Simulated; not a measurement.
# Ir2Nb2Be, a composed functional: a self-consistent calculation at fixed positions

Program: an electronic-structure code (development build), plane waves with its own PAW datasets. The cell is a crystal's, with a point defect. It was generated, and needn't be a real material.

## Input

Lengths are in Å, energies in eV and positions fractional. Keys for the starting density, mixing and convergence are left out.

```yaml
crystal:
  lattice:
    - [4.37798, -0.063775, -0.109456]
    - [-0.063775, 4.194203, 0.039937]
    - [-0.104998, 0.03831, 3.969411]
  atoms:
    - { symbol: Ir, position: [0.008667, 0.990642, 0.997114] }
    - { symbol: Nb, position: [0.992621, 0.503081, 0.488352] }
    - { symbol: Nb, position: [0.510129, 0.007282, 0.499601] }
    - { symbol: Ir, position: [0.48947, 0.491687, 0.000155] }
    - { symbol: Be, position: [0.015805, 0.972961, 0.474027] }
kpoints:
  mp_grid: { grid: [4, 4, 5], shift: [0.0, 0.0, 0.0] }
magnetization:
  spin_polarized: false
scf:
  occupations: { method: fermi_dirac }
  lower_state_search: "off"
hamiltonian:
  pseudopotentials: { kind: paw }
  xc: { exchange: r2scan, correlation: pbe }
basis:
  ecutwfc: 500
```

## Result

- Free energy: -33111.4002 eV per cell, -6622.2800 eV per atom (its zero depends on the PAW datasets)
- Energy extrapolated to zero smearing: -33111.3612 eV per cell
- Valence electrons: 62
- k-points at the start of the run: 42
- Spin: not polarised

Electrons near each atom are the smooth valence density's integral over a sphere (radii in Å: Ir 1.40, Nb 1.40, Be 1.31). The spheres may overlap, only waves up to 11 Å⁻¹ are summed, and the values aren't ionic charges.

| Atom | Electrons |
|---|---|
| Ir 1 | 16.31 |
| Nb 2 | 11.56 |
| Nb 3 | 11.44 |
| Ir 4 | 15.88 |
| Be 5 | 4.74 |

Long-wave Fourier components of the smooth valence density, as its integral over the cell times exp(-iG·r), in electrons:

| h k l | d, Å | Re | Im |
|---|---|---|---|
| 1 0 0 | 4.372 | 1.29 | -0.68 |
| 0 1 0 | 4.192 | 1.18 | 0.06 |
| 0 0 1 | 3.965 | 6.18 | -0.66 |
| 1 -1 0 | 3.071 | 7.27 | -1.58 |
| 1 0 -1 | 3.015 | -0.75 | -1.45 |
| 1 1 0 | 2.983 | 7.15 | 1.85 |
| 0 1 1 | 2.907 | -0.65 | 0.62 |
| 1 0 1 | 2.865 | -0.64 | -2.18 |
| 0 1 -1 | 2.855 | -0.67 | -0.41 |
| 1 -1 -1 | 2.488 | 26.1 | -0.88 |
| 1 1 -1 | 2.409 | 24.9 | 0.05 |
| 1 -1 1 | 2.372 | 24.3 | 0.01 |
| 1 1 1 | 2.359 | 24.1 | 0.89 |
| 2 0 0 | 2.186 | 21.9 | -0.02 |

This state isn't known to be the ground state.
